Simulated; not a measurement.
# Lu4C4Mn4, LDA with spin-orbit coupling: a self-consistent calculation at fixed positions

Program: an electronic-structure code (development build), plane waves with its own PAW datasets. The cell is a known structure type with other elements put in, at an estimated volume. It was generated, and needn't be a real material.

## Input

Lengths are in Å, energies in eV and positions fractional. Keys for the starting density, mixing and convergence are left out.

```yaml
crystal:
  lattice:
    - [6.419522, 0.0, 0.0]
    - [0.0, 3.729347, 0.0]
    - [0.0, 0.0, 7.378685]
  atoms:
    - { symbol: Lu, position: [0.02488, 0.25, 0.67835] }
    - { symbol: Lu, position: [0.47512, 0.75, 0.17835] }
    - { symbol: Lu, position: [0.52488, 0.25, 0.82165] }
    - { symbol: Lu, position: [0.97512, 0.75, 0.32165] }
    - { symbol: C, position: [0.2742, 0.25, 0.3765] }
    - { symbol: C, position: [0.2258, 0.75, 0.8765] }
    - { symbol: C, position: [0.7742, 0.25, 0.1235] }
    - { symbol: C, position: [0.7258, 0.75, 0.6235] }
    - { symbol: Mn, position: [0.1378, 0.25, 0.0572] }
    - { symbol: Mn, position: [0.3622, 0.75, 0.5572] }
    - { symbol: Mn, position: [0.6378, 0.25, 0.4428] }
    - { symbol: Mn, position: [0.8622, 0.75, 0.9428] }
kpoints:
  mp_grid: { grid: [3, 5, 3], shift: [0.5, 0.5, 0.5] }
magnetization:
  noncollinear: true
  spin_orbit: true
scf:
  occupations: { method: fermi_dirac, width: 0.1121 }
hamiltonian:
  pseudopotentials: { kind: paw_fr }
  xc: lda
basis:
  ecutwfc: 420
```

## Result

- Free energy: -74370.7588 eV per cell, -6197.5632 eV per atom (its zero depends on the PAW datasets)
- Energy extrapolated to zero smearing: -74370.4354 eV per cell
- Valence electrons: 176
- k-points at the start of the run: 12
- Spin: spinor wavefunctions, with every site's spin moment under 0.01 μB

Electrons near each atom are the smooth valence density's integral over a sphere (radii in Å: Lu 1.40, C 1.06, Mn 1.40). The spheres may overlap, only waves up to 11 Å⁻¹ are summed, and the values aren't ionic charges.

| Atom | Electrons |
|---|---|
| Lu 1 | 23.00 |
| Lu 2 | 23.00 |
| Lu 3 | 23.00 |
| Lu 4 | 23.00 |
| C 5 | 3.42 |
| C 6 | 3.42 |
| C 7 | 3.42 |
| C 8 | 3.42 |
| Mn 9 | 14.50 |
| Mn 10 | 14.50 |
| Mn 11 | 14.50 |
| Mn 12 | 14.50 |

Long-wave Fourier components of the smooth valence density, as its integral over the cell times exp(-iG·r), in electrons:

| h k l | d, Å | Re | Im |
|---|---|---|---|
| 1 0 1 | 4.843 | -3.80 | 0.00 |
| 1 0 -1 | 4.843 | -3.80 | 0.00 |
| 0 0 2 | 3.689 | -12.3 | 0.00 |
| 0 1 1 | 3.328 | 42.8 | 0.00 |
| 0 1 -1 | 3.328 | -42.8 | 0.00 |
| 2 0 0 | 3.210 | 51.6 | 0.00 |
| 1 0 2 | 3.199 | -20.6 | 0.00 |
| 1 0 -2 | 3.199 | 20.6 | 0.00 |
| 1 1 1 | 2.955 | -18.4 | 0.00 |
| 1 1 -1 | 2.955 | -18.4 | 0.00 |
| 1 -1 1 | 2.955 | 18.4 | 0.00 |
| 1 -1 -1 | 2.955 | 18.4 | 0.00 |
| 2 0 1 | 2.943 | 6.53 | 0.00 |
| 2 0 -1 | 2.943 | -6.53 | 0.00 |

A later search on this cell and these settings reached a lower state, so the state above isn't the ground state.
